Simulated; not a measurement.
# ScInSe4, r2SCAN50: a self-consistent calculation at fixed positions

Program: an electronic-structure code (development build), plane waves with its own PAW datasets. The cell is a crystal's, with a point defect. It was generated, and needn't be a real material.

## Input

Lengths are in Å, energies in eV and positions fractional. Keys for the starting density, mixing and convergence are left out.

```yaml
crystal:
  lattice:
    - [-0.05703, 5.724028, 0.040667]
    - [5.78952, -0.05703, 0.021163]
    - [2.845097, 2.792862, -5.827934]
  atoms:
    - { symbol: Sc, position: [0.009696, 0.066541, 0.976496] }
    - { symbol: In, position: [0.803547, 0.288227, 0.443903] }
    - { symbol: Se, position: [0.336044, 0.381849, 0.703429] }
    - { symbol: Se, position: [0.641265, 0.13249, 0.252796] }
    - { symbol: Se, position: [0.901152, 0.898264, 0.743229] }
    - { symbol: Se, position: [0.200712, 0.623562, 0.253492] }
kpoints:
  mp_grid: { grid: [2, 2, 2], shift: [0, 0, 0] }
magnetization:
  spin_polarized: false
scf:
  occupations: { method: fermi_dirac }
hamiltonian:
  pseudopotentials: { kind: paw }
  xc: r2scan50
basis:
  ecutwfc: 500
```

## Result

The hybrid ran on the mesh above. Its free energy and density were then corrected to a 4×4×3 mesh, by adding the change that an r2SCAN run showed between the two meshes.

- Free energy: -29658.9605 eV per cell, -4943.1601 eV per atom (its zero depends on the PAW datasets)
- Valence electrons: 88
- k-points at the start of the run: 8
- Spin: not polarised

Electrons near each atom are the smooth valence density's integral over a sphere (radii in Å: Sc 1.40, In 1.40, Se 1.40). The spheres may overlap, only waves up to 11 Å⁻¹ are summed, and the values aren't ionic charges.

| Atom | Electrons |
|---|---|
| Sc 1 | 9.81 |
| In 2 | 11.54 |
| Se 3 | 15.07 |
| Se 4 | 15.23 |
| Se 5 | 14.95 |
| Se 6 | 14.83 |

Long-wave Fourier components of the smooth valence density, as its integral over the cell times exp(-iG·r), in electrons:

| h k l | d, Å | Re | Im |
|---|---|---|---|
| 0 0 1 | 5.858 | -6.59 | -3.02 |
| 0 1 0 | 5.205 | 5.87 | -15.3 |
| 0 1 1 | 5.174 | 9.65 | 12.1 |
| 1 0 0 | 5.171 | 11.6 | 3.10 |
| 1 0 1 | 5.114 | 11.3 | 2.70 |
| 1 -1 0 | 4.111 | -1.05 | 13.8 |
| 1 1 1 | 4.030 | -1.21 | -11.2 |
| 1 -1 -1 | 3.373 | 7.65 | -47.7 |
| 1 -1 1 | 3.357 | 13.7 | 48.7 |
| 1 1 0 | 3.344 | 21.0 | 36.8 |
| 1 1 2 | 3.297 | 12.4 | -41.2 |
| 0 1 -1 | 3.249 | 12.0 | 3.27 |
| 1 0 -1 | 3.247 | 1.73 | -12.3 |
| 0 1 2 | 3.226 | 4.65 | -3.82 |

This state isn't known to be the ground state.
